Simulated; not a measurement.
# Mn2Ca2Ge2, PBE: a self-consistent calculation at fixed positions

Program: an electronic-structure code (development build), plane waves with its own PAW datasets. The cell is a slab in vacuum. It was generated, and needn't be a real material.

## Input

Lengths are in Å, energies in eV and positions fractional. Keys for the starting density, mixing and convergence are left out.

```yaml
crystal:
  lattice:
    - [4.33909, 0.0, 0.0]
    - [0.075434, 4.368724, 0.0]
    - [0.0, 0.0, 22.91217159]
  atoms:
    - { symbol: Mn, position: [0.015292, 0.011021, 0.37277965] }
    - { symbol: Mn, position: [0.513125, 0.510951, 0.37098186] }
    - { symbol: Ca, position: [0.561068, 0.001326, 0.58899334] }
    - { symbol: Ca, position: [0.045986, 0.500258, 0.47789424] }
    - { symbol: Ge, position: [0.527013, 0.975062, 0.44596921] }
    - { symbol: Ge, position: [0.02782, 0.494057, 0.62901814] }
kpoints:
  mp_grid: { grid: [4, 4, 1], shift: [0.0, 0.5, 0.0] }
magnetization:
  spin_polarized: false
scf:
  occupations: { method: fermi_dirac }
  lower_state_search: "off"
hamiltonian:
  pseudopotentials: { kind: paw }
  xc: pbe
efield:
  axis: 3
  dipole_correction: true
basis:
  ecutwfc: 420
```

## Result

- Free energy: -20015.6326 eV per cell, -3335.9388 eV per atom (its zero depends on the PAW datasets)
- Energy extrapolated to zero smearing: -20015.3604 eV per cell
- Valence electrons: 78
- k-points at the start of the run: 8
- Spin: not polarised

Electrons near each atom are the smooth valence density's integral over a sphere (radii in Å: Mn 1.40, Ca 1.40, Ge 1.40). The spheres may overlap, only waves up to 11 Å⁻¹ are summed, and the values aren't ionic charges.

| Atom | Electrons |
|---|---|
| Mn 1 | 13.94 |
| Mn 2 | 13.92 |
| Ca 3 | 8.35 |
| Ca 4 | 8.41 |
| Ge 5 | 12.84 |
| Ge 6 | 12.56 |

Long-wave Fourier components of the smooth valence density, as the integral over the cell of the density times exp(-iG·r), in electrons:

| h k l | d, Å | Re | Im |
|---|---|---|---|
| 0 0 1 | 22.912 | -61.4 | -12.1 |
| 0 0 2 | 11.456 | 21.9 | 18.2 |
| 0 0 3 | 7.637 | 16.8 | -16.2 |
| 0 0 4 | 5.728 | -34.5 | 9.35 |
| 0 0 5 | 4.582 | 26.1 | -3.67 |
| 0 1 0 | 4.369 | -0.30 | 1.33 |
| 1 0 0 | 4.338 | 0.25 | 0.39 |
| 0 1 1 | 4.291 | -0.79 | -8.60 |
| 0 1 -1 | 4.291 | -2.70 | 5.90 |
| 1 0 1 | 4.263 | 1.86 | 6.97 |
| 1 0 -1 | 4.263 | 1.30 | -8.09 |
| 0 1 2 | 4.082 | 4.23 | 11.5 |
| 0 1 -2 | 4.082 | 7.40 | -8.77 |
| 1 0 2 | 4.057 | -5.40 | -9.56 |

This state isn't known to be the ground state. Spin polarisation was switched off, and a magnetic state may lie much lower.
